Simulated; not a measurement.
# As2Rh2La2, HSE06: a self-consistent calculation at fixed positions

Program: an electronic-structure code (development build), plane waves with its own PAW datasets. The cell is strained, with displaced atoms. It was generated, and needn't be a real material.

## Input

Lengths are in Å, energies in eV and positions fractional. Keys for the starting density, mixing and convergence are left out.

```yaml
crystal:
  lattice:
    - [-0.002313, 4.069976, -0.00272]
    - [4.075018, -0.002313, -0.002666]
    - [2.041113, 2.038687, -7.275359]
  atoms:
    - { symbol: As, position: [0.986936, 0.027166, 0.030508] }
    - { symbol: As, position: [0.73971, 0.249213, 0.488877] }
    - { symbol: Rh, position: [0.200265, 0.155963, 0.695782] }
    - { symbol: Rh, position: [0.008996, 0.475546, 0.120973] }
    - { symbol: La, position: [0.56541, 0.614457, 0.844356] }
    - { symbol: La, position: [0.359992, 0.809675, 0.381617] }
kpoints:
  mp_grid: { grid: [3, 3, 2], shift: [0, 0, 0] }
magnetization:
  spin_polarized: false
scf:
  occupations: { method: cold, width: 0.1903 }
hamiltonian:
  pseudopotentials: { kind: paw }
  xc: hse06
basis:
  ecutwfc: 420
```

## Result

The hybrid ran on the mesh above. Its free energy and density were then corrected to a 5×5×3 mesh, by adding the change that a PBE run showed between the two meshes.

- Free energy: -35038.5804 eV per cell, -5839.7634 eV per atom (its zero depends on the PAW datasets)
- Valence electrons: 86
- k-points at the start of the run: 10
- Spin: not polarised

Electrons near each atom are the smooth valence density's integral over a sphere (radii in Å: As 1.40, Rh 1.40, La 1.40). The spheres may overlap, only waves up to 11 Å⁻¹ are summed, and the values aren't ionic charges.

| Atom | Electrons |
|---|---|
| As 1 | 14.99 |
| As 2 | 14.48 |
| Rh 3 | 16.63 |
| Rh 4 | 16.97 |
| La 5 | 8.36 |
| La 6 | 8.28 |

Long-wave Fourier components of the smooth valence density, as its integral over the cell times exp(-iG·r), in electrons:

| h k l | d, Å | Re | Im |
|---|---|---|---|
| 0 0 1 | 7.273 | 4.29 | 1.76 |
| 0 1 1 | 3.925 | 3.57 | 18.4 |
| 0 1 0 | 3.923 | 3.73 | -17.1 |
| 1 0 1 | 3.921 | 27.1 | -11.8 |
| 1 0 0 | 3.918 | 18.6 | -2.55 |
| 0 0 2 | 3.636 | 11.2 | -12.5 |
| 0 1 2 | 3.122 | -7.95 | -3.61 |
| 1 0 2 | 3.119 | 1.34 | -5.17 |
| 0 1 -1 | 3.118 | -9.98 | 1.32 |
| 1 0 -1 | 3.115 | 10.6 | 4.65 |
| 1 -1 0 | 2.881 | -0.45 | 3.42 |
| 1 1 1 | 2.878 | 1.52 | -0.44 |
| 1 -1 1 | 2.679 | 16.2 | 23.9 |
| 1 -1 -1 | 2.679 | 7.78 | -13.8 |

This state isn't known to be the ground state.
